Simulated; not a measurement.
# F2O2La2, a composed functional: a self-consistent calculation at fixed positions

Program: an electronic-structure code (development build), plane waves with its own PAW datasets. The cell is a known structure type with other elements put in, at an estimated volume. It was generated, and needn't be a real material.

## Input

Lengths are in Å, energies in eV and positions fractional. Keys for the starting density, mixing and convergence are left out.

```yaml
crystal:
  lattice:
    - [3.795903, 0.0, 0.0]
    - [0.0, 3.795903, 0.0]
    - [0.0, 0.0, 6.341902]
  atoms:
    - { symbol: F, position: [0.0, 0.5, 0.635] }
    - { symbol: F, position: [0.5, 0.0, 0.365] }
    - { symbol: O, position: [0.0, 0.0, 0.0] }
    - { symbol: O, position: [0.5, 0.5, 0.0] }
    - { symbol: La, position: [0.0, 0.5, 0.178] }
    - { symbol: La, position: [0.5, 0.0, 0.822] }
kpoints:
  mp_grid: { grid: [5, 5, 3], shift: [0.5, 0.5, 0.0] }
magnetization:
  spin_polarized: false
scf:
  occupations: { method: fermi_dirac }
  lower_state_search: "off"
hamiltonian:
  pseudopotentials: { kind: paw }
  xc:
    exchange: { pbe: { weight: 1.0, kappa: 1.059, mu: 0.1038 } }
    correlation: lda
basis:
  ecutwfc: 420
```

## Result

- Free energy: -15145.5176 eV per cell, -2524.2529 eV per atom (its zero depends on the PAW datasets)
- Energy extrapolated to zero smearing: -15145.5176 eV per cell
- Valence electrons: 48
- k-points at the start of the run: 12
- Spin: not polarised

Electrons near each atom are the smooth valence density's integral over a sphere (radii in Å: F 0.96, O 0.95, La 1.40). The spheres may overlap, only waves up to 11 Å⁻¹ are summed, and the values aren't ionic charges.

| Atom | Electrons |
|---|---|
| F 1 | 6.67 |
| F 2 | 6.67 |
| O 3 | 5.90 |
| O 4 | 5.90 |
| La 5 | 8.53 |
| La 6 | 8.53 |

Long-wave Fourier components of the smooth valence density, as its integral over the cell times exp(-iG·r), in electrons:

| h k l | d, Å | Re | Im |
|---|---|---|---|
| 0 0 1 | 6.342 | 9.94 | 0.00 |
| 0 1 1 | 3.257 | 0.00 | -0.29 |
| 0 1 -1 | 3.257 | 0.00 | 0.29 |
| 1 0 1 | 3.257 | 0.00 | 0.29 |
| 1 0 -1 | 3.257 | 0.00 | -0.29 |
| 0 0 2 | 3.171 | 2.57 | 0.00 |
| 1 1 0 | 2.684 | -8.60 | 0.00 |
| 1 -1 0 | 2.684 | -8.60 | 0.00 |
| 1 1 1 | 2.472 | 12.0 | 0.00 |
| 1 1 -1 | 2.472 | 12.0 | 0.00 |
| 1 -1 1 | 2.472 | 12.0 | 0.00 |
| 1 -1 -1 | 2.472 | 12.0 | 0.00 |
| 0 1 2 | 2.434 | 0.00 | 13.8 |
| 0 1 -2 | 2.434 | 0.00 | -13.8 |

This state isn't known to be the ground state.
